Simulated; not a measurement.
# Ge2, LDA: a self-consistent calculation at fixed positions

Program: an electronic-structure code (development build), plane waves with its own PAW datasets. The system is an isolated atom, molecule or cluster in a periodic box.

## Input

Lengths are in Å, energies in eV and positions fractional. Keys for the starting density, mixing and convergence are left out.

```yaml
crystal:
  lattice:
    - [11.013719, 0.0, 0.0]
    - [0.0, 9.98209, 0.0]
    - [0.0, 0.0, 14.057084]
  atoms:
    - { symbol: Ge, position: [0.159019, 0.964616, 0.644805] }
    - { symbol: Ge, position: [0.234707, 0.06129, 0.433411] }
kpoints:
  mp_grid: { grid: [1, 1, 1], shift: [0.0, 0.0, 0.0] }
magnetization:
  spin_polarized: false
scf:
  occupations: { method: fermi_dirac, width: 0.0376 }
  lower_state_search: "off"
hamiltonian:
  pseudopotentials: { kind: paw }
  xc: lda
basis:
  ecutwfc: 420
```

## Result

- Free energy: -8424.0957 eV per cell, -4212.0479 eV per atom (its zero depends on the PAW datasets)
- Energy extrapolated to zero smearing: -8424.0436 eV per cell
- Valence electrons: 28
- k-points at the start of the run: 1
- Spin: not polarised

Electrons near each atom are the smooth valence density's integral over a sphere (radii in Å: Ge 1.40). The spheres may overlap, only waves up to 11 Å⁻¹ are summed, and the values aren't ionic charges.

| Atom | Electrons |
|---|---|
| Ge 1 | 12.32 |
| Ge 2 | 12.32 |

Long-wave Fourier components of the smooth valence density, as its integral over the cell times exp(-iG·r), in electrons:

| h k l | d, Å | Re | Im |
|---|---|---|---|
| 0 0 1 | 14.057 | -20.9 | 5.24 |
| 1 0 0 | 11.014 | 8.59 | -24.8 |
| 0 1 0 | 9.982 | 25.5 | -2.08 |
| 1 0 1 | 8.670 | -2.11 | 23.9 |
| 1 0 -1 | 8.670 | -8.96 | 13.7 |
| 0 1 1 | 8.139 | -23.2 | 7.88 |
| 0 1 -1 | 8.139 | -14.7 | -2.43 |
| 1 1 0 | 7.396 | 5.53 | -21.4 |
| 1 -1 0 | 7.396 | 10.4 | -23.6 |
| 0 0 2 | 7.029 | 5.49 | -2.94 |
| 1 1 1 | 6.545 | -0.17 | 25.1 |
| 1 1 -1 | 6.545 | -4.34 | 7.97 |
| 1 -1 1 | 6.545 | -3.18 | 18.6 |
| 1 -1 -1 | 6.545 | -12.8 | 16.5 |

This state isn't known to be the ground state.
